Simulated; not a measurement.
# Nb6Ga4, a composed functional: a self-consistent calculation at fixed positions

Program: an electronic-structure code (development build), plane waves with its own PAW datasets. The cell is a slab in vacuum. It was generated, and needn't be a real material.

## Input

Lengths are in Å, energies in eV and positions fractional. Keys for the starting density, mixing and convergence are left out.

```yaml
crystal:
  lattice:
    - [3.48507, 0.0, 0.0]
    - [0.004862, -6.932906, 0.0]
    - [0.0, 0.0, 14.284371]
  atoms:
    - { symbol: Nb, position: [0.546537, 0.680172, 0.452741] }
    - { symbol: Nb, position: [0.514465, 0.175222, 0.036868] }
    - { symbol: Nb, position: [0.528746, 0.337442, 0.283433] }
    - { symbol: Nb, position: [0.505365, 0.826311, 0.212821] }
    - { symbol: Ga, position: [0.980597, 0.866787, 0.068317] }
    - { symbol: Ga, position: [0.043154, 0.39853, 0.429699] }
    - { symbol: Ga, position: [0.993098, 0.122367, 0.170772] }
    - { symbol: Ga, position: [0.015223, 0.624911, 0.307473] }
    - { symbol: Nb, position: [0.01303, 0.012731, 0.36608] }
    - { symbol: Nb, position: [0.996364, 0.526219, 0.120018] }
kpoints:
  mp_grid: { grid: [5, 3, 1], shift: [0.5, 0.0, 0.0] }
magnetization:
  spin_polarized: false
scf:
  occupations: { method: fermi_dirac }
  lower_state_search: "off"
hamiltonian:
  pseudopotentials: { kind: paw }
  xc: { exchange: r2scan, correlation: pbe }
basis:
  ecutwfc: 500
```

## Result

- Free energy: -42531.0113 eV per cell, -4253.1011 eV per atom (its zero depends on the PAW datasets)
- Energy extrapolated to zero smearing: -42530.8700 eV per cell
- Valence electrons: 130
- k-points at the start of the run: 8
- Spin: not polarised

Electrons near each atom are the smooth valence density's integral over a sphere (radii in Å: Nb 1.40, Ga 1.40). The spheres may overlap, only waves up to 11 Å⁻¹ are summed, and the values aren't ionic charges.

| Atom | Electrons |
|---|---|
| Nb 1 | 11.14 |
| Nb 2 | 11.10 |
| Nb 3 | 11.22 |
| Nb 4 | 11.33 |
| Ga 5 | 12.44 |
| Ga 6 | 12.34 |
| Ga 7 | 12.61 |
| Ga 8 | 12.72 |
| Nb 9 | 11.03 |
| Nb 10 | 11.12 |

Long-wave Fourier components of the smooth valence density, as its integral over the cell times exp(-iG·r), in electrons:

| h k l | d, Å | Re | Im |
|---|---|---|---|
| 0 0 1 | 14.284 | 2.95 | -83.0 |
| 0 0 2 | 7.142 | -1.71 | -1.20 |
| 0 1 0 | 6.933 | -1.76 | 3.44 |
| 0 1 1 | 6.237 | 22.0 | -4.00 |
| 0 1 -1 | 6.237 | 16.4 | -6.55 |
| 0 1 2 | 4.975 | 0.40 | -14.5 |
| 0 1 -2 | 4.975 | -0.01 | 12.6 |
| 0 0 3 | 4.761 | 1.72 | -27.2 |
| 0 1 3 | 3.925 | 3.18 | -4.40 |
| 0 1 -3 | 3.925 | 2.27 | -4.17 |
| 0 0 4 | 3.571 | -4.30 | -2.17 |
| 1 0 0 | 3.485 | 24.0 | 2.21 |
| 0 2 0 | 3.466 | -0.32 | -2.97 |
| 1 0 1 | 3.386 | 2.48 | -14.7 |

This state isn't known to be the ground state.
